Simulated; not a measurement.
# ThTi2O6, a composed functional: a self-consistent calculation at fixed positions

Program: an electronic-structure code (development build), plane waves with its own PAW datasets. The cell matches entry 9006639 of the Crystallography Open Database, at 1.038 times its volume per atom.

## Input

Lengths are in Å, energies in eV and positions fractional. Keys for the starting density, mixing and convergence are left out.

```yaml
crystal:
  lattice:
    - [0.0, 3.870755, 0.0]
    - [4.968556, -1.935378, 0.0]
    - [-1.536526, 1.935378, -6.23767]
  atoms:
    - { symbol: Th, position: [0.0, 0.0, 0.0] }
    - { symbol: Ti, position: [0.8236, 0.2524, 0.6052] }
    - { symbol: Ti, position: [0.1764, 0.7476, 0.3948] }
    - { symbol: O, position: [0.98, 0.645, 0.685] }
    - { symbol: O, position: [0.02, 0.355, 0.315] }
    - { symbol: O, position: [0.66, 0.205, 0.885] }
    - { symbol: O, position: [0.34, 0.795, 0.115] }
    - { symbol: O, position: [0.283, 0.156, 0.59] }
    - { symbol: O, position: [0.717, 0.844, 0.41] }
kpoints:
  mp_grid: { grid: [5, 4, 3], shift: [0.0, 0.0, 0.0] }
magnetization:
  spin_polarized: false
scf:
  occupations: { method: fermi_dirac }
  lower_state_search: "off"
hamiltonian:
  pseudopotentials: { kind: paw }
  xc:
    exchange: { pbe: { weight: 1.0, kappa: 1.028, mu: 0.1533 } }
    correlation: pbe
basis:
  ecutwfc: 420
```

## Result

- Free energy: -21455.6750 eV per cell, -2383.9639 eV per atom (its zero depends on the PAW datasets)
- Energy extrapolated to zero smearing: -21455.6750 eV per cell
- Valence electrons: 72
- k-points at the start of the run: 31
- Spin: not polarised

Electrons near each atom are the smooth valence density's integral over a sphere (radii in Å: Th 1.40, Ti 1.40, O 0.95). The spheres may overlap, only waves up to 11 Å⁻¹ are summed, and the values aren't ionic charges.

| Atom | Electrons |
|---|---|
| Th 1 | 8.57 |
| Ti 2 | 11.88 |
| Ti 3 | 11.88 |
| O 4 | 5.73 |
| O 5 | 5.73 |
| O 6 | 5.73 |
| O 7 | 5.73 |
| O 8 | 5.71 |
| O 9 | 5.71 |

Long-wave Fourier components of the smooth valence density, as its integral over the cell times exp(-iG·r), in electrons:

| h k l | d, Å | Re | Im |
|---|---|---|---|
| 0 0 1 | 6.238 | -13.0 | 0.00 |
| 0 1 0 | 4.824 | 9.45 | 0.00 |
| 0 1 -1 | 4.353 | -8.06 | 0.00 |
| 1 0 0 | 3.537 | 14.7 | 0.00 |
| 1 -1 1 | 3.537 | 14.7 | 0.00 |
| 0 1 1 | 3.439 | 18.0 | 0.00 |
| 1 -1 0 | 3.373 | -16.7 | 0.00 |
| 1 0 1 | 3.373 | -16.7 | 0.00 |
| 0 0 2 | 3.119 | 6.48 | 0.00 |
| 0 1 -2 | 2.962 | 16.6 | 0.00 |
| 1 0 -1 | 2.847 | 2.09 | 0.00 |
| 1 -1 2 | 2.847 | 2.09 | 0.00 |
| 1 0 2 | 2.606 | -4.83 | 0.00 |
| 1 -1 -1 | 2.606 | -4.83 | 0.00 |

This state isn't known to be the ground state.
